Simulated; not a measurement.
# F11Hf2VNa, a composed functional: a self-consistent calculation at fixed positions

Program: an electronic-structure code (development build), plane waves with its own PAW datasets. The cell is strained, with displaced atoms. It was generated, and needn't be a real material.

## Input

Lengths are in Å, energies in eV and positions fractional. Keys for the starting density, mixing and convergence are left out.

```yaml
crystal:
  lattice:
    - [4.522298, 3.369208, -0.054088]
    - [4.513369, -3.357181, -0.063498]
    - [3.467172, -0.005176, -6.97775]
  atoms:
    - { symbol: F, position: [0.271715, 0.25803, 0.887865] }
    - { symbol: F, position: [0.730299, 0.735341, 0.111083] }
    - { symbol: Hf, position: [0.513586, 0.492043, 0.785186] }
    - { symbol: Hf, position: [0.511326, 0.480739, 0.237726] }
    - { symbol: V, position: [0.994432, 0.986575, 0.505277] }
    - { symbol: F, position: [0.517358, 0.492419, 0.499592] }
    - { symbol: F, position: [0.224868, 0.810825, 0.683809] }
    - { symbol: F, position: [0.208055, 0.786805, 0.298542] }
    - { symbol: F, position: [0.768837, 0.196127, 0.306661] }
    - { symbol: F, position: [0.796903, 0.233156, 0.679051] }
    - { symbol: F, position: [0.334075, 0.657687, 0.005157] }
    - { symbol: F, position: [0.688042, 0.338824, 0.010658] }
    - { symbol: Na, position: [0.001325, 0.999611, 0.996332] }
    - { symbol: F, position: [0.266879, 0.240362, 0.34892] }
    - { symbol: F, position: [0.723934, 0.754807, 0.651745] }
kpoints:
  mp_grid: { grid: [4, 4, 3], shift: [0.5, 0.5, 0.0] }
magnetization:
  spin_polarized: false
scf:
  occupations: { method: fermi_dirac }
  lower_state_search: "off"
hamiltonian:
  pseudopotentials: { kind: paw }
  xc: { exchange: { rpw86: 0.17, pbe: 0.83 }, correlation: pbe }
basis:
  ecutwfc: 420
```

## Result

- Free energy: -44793.7559 eV per cell, -2986.2504 eV per atom (its zero depends on the PAW datasets)
- Energy extrapolated to zero smearing: -44793.5562 eV per cell
- Valence electrons: 151
- k-points at the start of the run: 24
- Spin: not polarised

Electrons near each atom are the smooth valence density's integral over a sphere (radii in Å: F 0.96, Hf 1.40, V 1.40, Na 1.40). The spheres may overlap, only waves up to 11 Å⁻¹ are summed, and the values aren't ionic charges.

| Atom | Electrons |
|---|---|
| F 1 | 6.77 |
| F 2 | 6.79 |
| Hf 3 | 24.59 |
| Hf 4 | 24.81 |
| V 5 | 12.16 |
| F 6 | 6.77 |
| F 7 | 6.73 |
| F 8 | 6.74 |
| F 9 | 6.82 |
| F 10 | 6.78 |
| F 11 | 6.80 |
| F 12 | 6.82 |
| Na 13 | 8.45 |
| F 14 | 6.77 |
| F 15 | 6.81 |

Long-wave Fourier components of the smooth valence density, as its integral over the cell times exp(-iG·r), in electrons:

| h k l | d, Å | Re | Im |
|---|---|---|---|
| 0 0 1 | 6.932 | 2.75 | -1.11 |
| 1 0 0 | 5.168 | -35.4 | 4.67 |
| 0 1 0 | 5.150 | -32.1 | -3.36 |
| 1 0 1 | 4.880 | -12.5 | 0.67 |
| 0 1 1 | 4.879 | -16.4 | 0.21 |
| 1 1 1 | 4.475 | 3.11 | -2.13 |
| 1 1 0 | 4.020 | 75.3 | -1.40 |
| 1 0 -1 | 3.663 | -7.58 | -1.68 |
| 0 1 -1 | 3.651 | -8.51 | -0.93 |
| 1 1 2 | 3.545 | -22.7 | 2.29 |
| 0 0 2 | 3.466 | -20.6 | 2.06 |
| 0 1 2 | 3.372 | 55.9 | -1.39 |
| 1 0 2 | 3.368 | 58.4 | -6.17 |
| 1 -1 0 | 3.363 | 54.4 | -8.08 |

This state isn't known to be the ground state.
